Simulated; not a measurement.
# H4Ti2Fe2, r2SCAN: a self-consistent calculation at fixed positions

Program: an electronic-structure code (development build), plane waves with its own PAW datasets. The cell is disordered. It was generated, and needn't be a real material.

## Input

Lengths are in Å, energies in eV and positions fractional. Keys for the starting density, mixing and convergence are left out.

```yaml
crystal:
  lattice:
    - [3.732123, 0.120683, -0.443178]
    - [-0.823996, 4.245639, 0.468365]
    - [-0.426591, 0.640123, 4.128554]
  atoms:
    - { symbol: H, position: [0.110702, 0.757247, 0.141759] }
    - { symbol: Ti, position: [0.210874, 0.543192, 0.597007] }
    - { symbol: Ti, position: [0.742977, 0.013133, 0.67374] }
    - { symbol: H, position: [0.252504, 0.109404, 0.646167] }
    - { symbol: H, position: [0.230116, 0.990235, 0.444711] }
    - { symbol: H, position: [0.897068, 0.604689, 0.860064] }
    - { symbol: Fe, position: [0.409468, 0.100653, 0.085447] }
    - { symbol: Fe, position: [0.626038, 0.599645, 0.191962] }
kpoints:
  mp_grid: { grid: [5, 4, 5], shift: [0.0, 0.0, 0.5] }
magnetization:
  spin_polarized: false
scf:
  occupations: { method: fermi_dirac }
  lower_state_search: "off"
hamiltonian:
  pseudopotentials: { kind: paw }
  xc: r2scan
basis:
  ecutwfc: 500
```

## Result

- Free energy: -14040.6987 eV per cell, -1755.0873 eV per atom (its zero depends on the PAW datasets)
- Energy extrapolated to zero smearing: -14040.5971 eV per cell
- Valence electrons: 60
- k-points at the start of the run: 51
- Spin: not polarised

Electrons near each atom are the smooth valence density's integral over a sphere (radii in Å: H 0.66, Ti 1.40, Fe 1.40). The spheres may overlap, only waves up to 11 Å⁻¹ are summed, and the values aren't ionic charges.

| Atom | Electrons |
|---|---|
| H 1 | 0.70 |
| Ti 2 | 11.39 |
| Ti 3 | 11.35 |
| H 4 | 0.78 |
| H 5 | 0.76 |
| H 6 | 0.69 |
| Fe 7 | 16.36 |
| Fe 8 | 16.17 |

Long-wave Fourier components of the smooth valence density, as its integral over the cell times exp(-iG·r), in electrons:

| h k l | d, Å | Re | Im |
|---|---|---|---|
| 0 1 0 | 4.154 | 1.01 | 2.43 |
| 0 0 1 | 3.977 | 4.42 | -5.74 |
| 1 0 0 | 3.649 | -16.7 | 1.00 |
| 0 1 1 | 3.310 | 9.17 | 2.36 |
| 1 0 -1 | 2.958 | -13.5 | -12.1 |
| 1 -1 0 | 2.918 | 2.46 | -1.34 |
| 1 -1 -1 | 2.810 | 19.4 | -7.05 |
| 1 1 0 | 2.594 | -9.00 | 2.54 |
| 0 1 -1 | 2.573 | 2.81 | -9.01 |
| 1 0 1 | 2.482 | -8.88 | 12.4 |
| 1 1 1 | 2.203 | -23.3 | -6.11 |
| 1 1 -1 | 2.143 | 7.79 | -11.0 |
| 0 2 0 | 2.077 | 14.8 | -20.8 |
| 1 -1 1 | 2.065 | -9.81 | -21.0 |

This state isn't known to be the ground state.
